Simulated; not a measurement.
# Te2Pb2, PBE: a self-consistent calculation at fixed positions

Program: an electronic-structure code (development build), plane waves with its own PAW datasets. The cell is strained, with displaced atoms. It was generated, and needn't be a real material.

## Input

Lengths are in Å, energies in eV and positions fractional. Keys for the starting density, mixing and convergence are left out.

```yaml
crystal:
  lattice:
    - [-3.116713, 6.379048, 3.236964]
    - [3.223829, 0.046977, 3.250126]
    - [3.223548, 3.219313, 0.047258]
  atoms:
    - { symbol: Te, position: [0.280636, 0.721071, 0.532627] }
    - { symbol: Te, position: [0.754729, 0.179784, 0.529276] }
    - { symbol: Pb, position: [0.010238, 0.926385, 0.00879] }
    - { symbol: Pb, position: [0.499859, 0.400079, 0.049061] }
kpoints:
  mp_grid: { grid: [3, 5, 5], shift: [0.5, 0.0, 0.0] }
magnetization:
  spin_polarized: false
scf:
  occupations: { method: fermi_dirac }
  lower_state_search: "off"
hamiltonian:
  pseudopotentials: { kind: paw }
  xc: pbe
basis:
  ecutwfc: 420
```

## Result

- Free energy: -37774.0675 eV per cell, -9443.5169 eV per atom (its zero depends on the PAW datasets)
- Energy extrapolated to zero smearing: -37774.0668 eV per cell
- Valence electrons: 60
- k-points at the start of the run: 38
- Spin: not polarised

Electrons near each atom are the smooth valence density's integral over a sphere (radii in Å: Te 1.40, Pb 1.40). The spheres may overlap, only waves up to 11 Å⁻¹ are summed, and the values aren't ionic charges.

| Atom | Electrons |
|---|---|
| Te 1 | 14.16 |
| Te 2 | 14.11 |
| Pb 3 | 11.89 |
| Pb 4 | 11.96 |

Long-wave Fourier components of the smooth valence density, as its integral over the cell times exp(-iG·r), in electrons:

| h k l | d, Å | Re | Im |
|---|---|---|---|
| 1 0 0 | 7.348 | -2.37 | -0.52 |
| 0 1 1 | 3.897 | -3.47 | 0.38 |
| 0 1 0 | 3.879 | 3.58 | -0.39 |
| 1 0 1 | 3.852 | 2.33 | 1.05 |
| 1 1 1 | 3.757 | -4.63 | 5.77 |
| 0 0 1 | 3.684 | -4.18 | 1.05 |
| 1 -1 0 | 3.684 | -5.11 | -0.71 |
| 2 0 0 | 3.674 | -3.41 | 3.65 |
| 1 1 0 | 3.223 | 33.0 | 11.6 |
| 1 -1 -1 | 3.196 | 33.9 | -10.5 |
| 2 0 1 | 3.192 | 33.2 | -11.7 |
| 2 1 1 | 2.976 | 5.61 | -0.89 |
| 1 0 -1 | 2.923 | 1.62 | -2.15 |
| 2 -1 0 | 2.912 | 0.65 | -0.08 |

This state isn't known to be the ground state.
